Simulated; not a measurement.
# GeO3H3, revPBE0: a self-consistent calculation at fixed positions

Program: an electronic-structure code (development build), plane waves with its own PAW datasets. The system is an isolated atom, molecule or cluster in a periodic box.

## Input

Lengths are in Å, energies in eV and positions fractional. Keys for the starting density, mixing and convergence are left out.

```yaml
crystal:
  lattice:
    - [13.127, 0.0, 0.0]
    - [0.0, 14.45926, 0.0]
    - [0.0, 0.0, 14.924197]
  atoms:
    - { symbol: Ge, position: [0.540197111, 0.489473865, 0.492336584] }
    - { symbol: O, position: [0.540919324, 0.408769808, 0.385933309] }
    - { symbol: H, position: [0.497860682, 0.380406103, 0.368555233] }
    - { symbol: O, position: [0.580986455, 0.42944795, 0.60221018] }
    - { symbol: H, position: [0.524189903, 0.398186371, 0.631444767] }
    - { symbol: O, position: [0.488001079, 0.610321865, 0.486705502] }
    - { symbol: H, position: [0.419013545, 0.619593897, 0.497096396] }
kpoints:
  mp_grid: { grid: [1, 1, 1], shift: [0, 0, 0] }
magnetization:
  spin_polarized: true
scf:
  occupations: { method: gaussian, width: 0.1001 }
hamiltonian:
  pseudopotentials: { kind: paw }
  xc: revpbe0
basis:
  ecutwfc: 420
```

## Result

- Free energy: -6046.5644 eV per cell, -863.7949 eV per atom (its zero depends on the PAW datasets)
- Valence electrons: 35
- k-points at the start of the run: 1
- Spin: collinear
- Total spin moment of the cell: about 1.0 μB

Electrons near each atom are the smooth valence density's integral over a sphere (radii in Å: Ge 1.40, O 0.95, H 0.66). The spheres may overlap, only waves up to 11 Å⁻¹ are summed, and the values aren't ionic charges. The spin moments are the program's own, from other spheres that don't overlap.

| Atom | Electrons | Spin moment, μB |
|---|---|---|
| Ge 1 | 13.07 | 0.13 |
| O 2 | 6.03 | 0.03 |
| H 3 | 1.85 | 0.00 |
| O 4 | 5.78 | 0.07 |
| H 5 | 1.03 | 0.00 |
| O 6 | 5.85 | 0.05 |
| H 7 | 1.16 | 0.01 |

Long-wave Fourier components of the smooth valence density, as its integral over the cell times exp(-iG·r), in electrons:

| h k l | d, Å | Re | Im |
|---|---|---|---|
| 0 0 1 | 14.924 | -31.1 | -1.59 |
| 0 1 0 | 14.459 | -30.7 | -3.41 |
| 1 0 0 | 13.127 | -32.7 | 7.35 |
| 0 1 1 | 10.385 | 27.0 | 2.82 |
| 0 1 -1 | 10.385 | 27.8 | 0.62 |
| 1 0 1 | 9.857 | 28.4 | -4.30 |
| 1 0 -1 | 9.857 | 29.9 | -8.05 |
| 1 1 0 | 9.719 | 31.7 | -3.90 |
| 1 -1 0 | 9.719 | 25.7 | -9.73 |
| 1 1 1 | 8.144 | -26.9 | 3.27 |
| 1 1 -1 | 8.144 | -29.3 | 5.59 |
| 1 -1 1 | 8.144 | -23.0 | 5.58 |
| 1 -1 -1 | 8.144 | -23.4 | 8.74 |
| 0 0 2 | 7.462 | 21.5 | 2.49 |

This state isn't known to be the ground state.
